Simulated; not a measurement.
# Co2MoSiB3, PBE +U with spin-orbit coupling: a self-consistent calculation at fixed positions

Program: an electronic-structure code (development build), plane waves with its own PAW datasets. The cell is a crystal's, with a point defect. It was generated, and needn't be a real material.

## Input

Lengths are in Å, energies in eV and positions fractional. Keys for the starting density, mixing and convergence are left out.

```yaml
crystal:
  lattice:
    - [0.045061, 0.040786, 3.159238]
    - [3.195653, -0.002688, 0.045972]
    - [1.569809, 6.558954, -1.471697]
  atoms:
    - { symbol: Co, position: [0.159866, 0.840031, 0.363572], spin: 3, spin_axis: [0.22741, 0.95017, -0.2132] }
    - { symbol: Co, position: [0.81068, 0.189545, 0.641805], spin: 3, spin_axis: [0.22741, 0.95017, -0.2132] }
    - { symbol: Mo, position: [0.513625, 0.023584, 0.002637], spin: 2, spin_axis: [0.22741, 0.95017, -0.2132] }
    - { symbol: Si, position: [0.350391, 0.629258, 0.755793] }
    - { symbol: B, position: [0.624919, 0.406408, 0.236153] }
    - { symbol: B, position: [0.968818, 0.556957, 0.871162] }
    - { symbol: B, position: [0.038395, 0.462419, 0.113663] }
kpoints:
  mp_grid: { grid: [6, 6, 3], shift: [0.5, 0.5, 0.0] }
magnetization:
  noncollinear: true
  spin_orbit: true
scf:
  occupations: { method: fermi_dirac, width: 0.0295 }
hamiltonian:
  pseudopotentials: { kind: paw_fr }
  xc: pbe
  hubbard:
    projectors: all-electron-ortho-atomic
    sites:
      - { species: Co, l: d, u_eff: 3.84 }
      - { species: Mo, l: d, u_eff: 0.64 }
basis:
  ecutwfc: 420
```

## Result

- Free energy: -16304.1929 eV per cell, -2329.1704 eV per atom (its zero depends on the PAW datasets)
- Energy extrapolated to zero smearing: -16304.1896 eV per cell
- Valence electrons: 61
- k-points at the start of the run: 108
- Spin: spinor wavefunctions
- Total spin moment of the cell: about (0.0, 2.6, 0.4) μB

Electrons near each atom are the smooth valence density's integral over a sphere (radii in Å: Co 1.39, Mo 1.40, Si 1.40, B 1.15). The spheres may overlap, only waves up to 11 Å⁻¹ are summed, and the values aren't ionic charges. The spin moments are the program's own, under a smooth weight round each atom that overlaps its neighbours', so an atom can show some of a neighbour's spin and they needn't add up to the total.

| Atom | Electrons | Spin moment (x, y, z), μB |
|---|---|---|
| Co 1 | 16.60 | 0.08, 1.60, 0.27 |
| Co 2 | 17.09 | -0.05, 0.98, 0.10 |
| Mo 3 | 13.49 | -0.01, 0.05, 0.01 |
| Si 4 | 5.22 | 0.00, 0.00, 0.00 |
| B 5 | 3.21 | 0.00, -0.03, 0.00 |
| B 6 | 4.06 | 0.00, 0.04, 0.01 |
| B 7 | 3.65 | 0.00, 0.03, 0.00 |

Eigenvalues of the Hubbard occupation matrices (spin and orbital together):

- Co 1 3d: 0.12 0.19 0.83 0.89 0.91 0.93 0.95 0.95 0.97 0.98
- Co 2 3d: 0.19 0.73 0.75 0.83 0.88 0.90 0.90 0.91 0.94 0.97
- Mo 3 4d: 0.45 0.46 0.52 0.52 0.54 0.54 0.56 0.57 0.57 0.64

Long-wave Fourier components of the smooth valence density, as its integral over the cell times exp(-iG·r), in electrons:

| h k l | d, Å | Re | Im |
|---|---|---|---|
| 0 0 1 | 6.579 | -4.10 | 0.92 |
| 0 0 2 | 3.289 | 0.96 | -0.24 |
| 0 1 0 | 3.106 | 14.6 | -2.06 |
| 0 1 1 | 3.103 | 13.3 | -2.06 |
| 1 0 0 | 3.088 | 4.91 | 1.80 |
| 1 0 -1 | 3.053 | 2.41 | 1.08 |
| 1 0 1 | 2.595 | -26.6 | -0.59 |
| 0 1 -1 | 2.585 | -16.3 | 0.60 |
| 0 1 2 | 2.580 | -15.2 | 1.73 |
| 1 0 -2 | 2.532 | -26.8 | -2.86 |
| 1 1 0 | 2.279 | 15.3 | 1.37 |
| 1 -1 -1 | 2.214 | 14.5 | 3.96 |
| 0 0 3 | 2.193 | 21.7 | -0.86 |
| 1 1 1 | 2.165 | -19.3 | 1.12 |

This state isn't known to be the ground state.
